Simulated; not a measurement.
# KMgF3, a composed functional: a self-consistent calculation at fixed positions

Program: an electronic-structure code (development build), plane waves with its own PAW datasets. The cell matches entry 9006966 of the Crystallography Open Database, at 1.010 times its volume per atom.

## Input

Lengths are in Å, energies in eV and positions fractional. Keys for the starting density, mixing and convergence are left out.

```yaml
crystal:
  lattice:
    - [4.00328799, 0.0, 0.0]
    - [0.0, 4.00328799, 0.0]
    - [0.0, 0.0, 4.00328799]
  atoms:
    - { symbol: K, position: [0.5, 0.5, 0.5] }
    - { symbol: Mg, position: [0.0, 0.0, 0.0] }
    - { symbol: F, position: [0.5, 0.0, 0.0] }
    - { symbol: F, position: [0.0, 0.5, 0.0] }
    - { symbol: F, position: [0.0, 0.0, 0.5] }
kpoints:
  mp_grid: { grid: [5, 5, 5], shift: [0.0, 0.0, 0.0] }
magnetization:
  spin_polarized: false
scf:
  occupations: { method: fermi_dirac, width: 0.0191 }
  lower_state_search: "off"
hamiltonian:
  pseudopotentials: { kind: paw }
  xc: { exchange: { b88: 0.76, slater: 0.24 }, correlation: pbe }
basis:
  ecutwfc: 420
```

## Result

- Free energy: -5862.5901 eV per cell, -1172.5180 eV per atom (its zero depends on the PAW datasets)
- Energy extrapolated to zero smearing: -5862.5901 eV per cell
- Valence electrons: 40
- k-points at the start of the run: 10
- Spin: not polarised

Electrons near each atom are the smooth valence density's integral over a sphere (radii in Å: K 1.40, Mg 1.40, F 0.96). The spheres may overlap, only waves up to 11 Å⁻¹ are summed, and the values aren't ionic charges.

| Atom | Electrons |
|---|---|
| K 1 | 7.84 |
| Mg 2 | 9.85 |
| F 3 | 6.75 |
| F 4 | 6.75 |
| F 5 | 6.75 |

Long-wave Fourier components of the smooth valence density, as its integral over the cell times exp(-iG·r), in electrons:

| h k l | d, Å | Re | Im |
|---|---|---|---|
| 0 0 1 | 4.003 | 7.82 | 0.00 |
| 0 1 0 | 4.003 | 7.82 | 0.00 |
| 1 0 0 | 4.003 | 7.82 | 0.00 |
| 0 1 1 | 2.831 | 6.33 | 0.00 |
| 0 1 -1 | 2.831 | 6.33 | 0.00 |
| 1 0 1 | 2.831 | 6.33 | 0.00 |
| 1 0 -1 | 2.831 | 6.33 | 0.00 |
| 1 1 0 | 2.831 | 6.33 | 0.00 |
| 1 -1 0 | 2.831 | 6.33 | 0.00 |
| 1 1 1 | 2.311 | -11.3 | 0.00 |
| 1 1 -1 | 2.311 | -11.3 | 0.00 |
| 1 -1 1 | 2.311 | -11.3 | 0.00 |
| 1 -1 -1 | 2.311 | -11.3 | 0.00 |
| 0 0 2 | 2.002 | 20.8 | 0.00 |

This state isn't known to be the ground state.
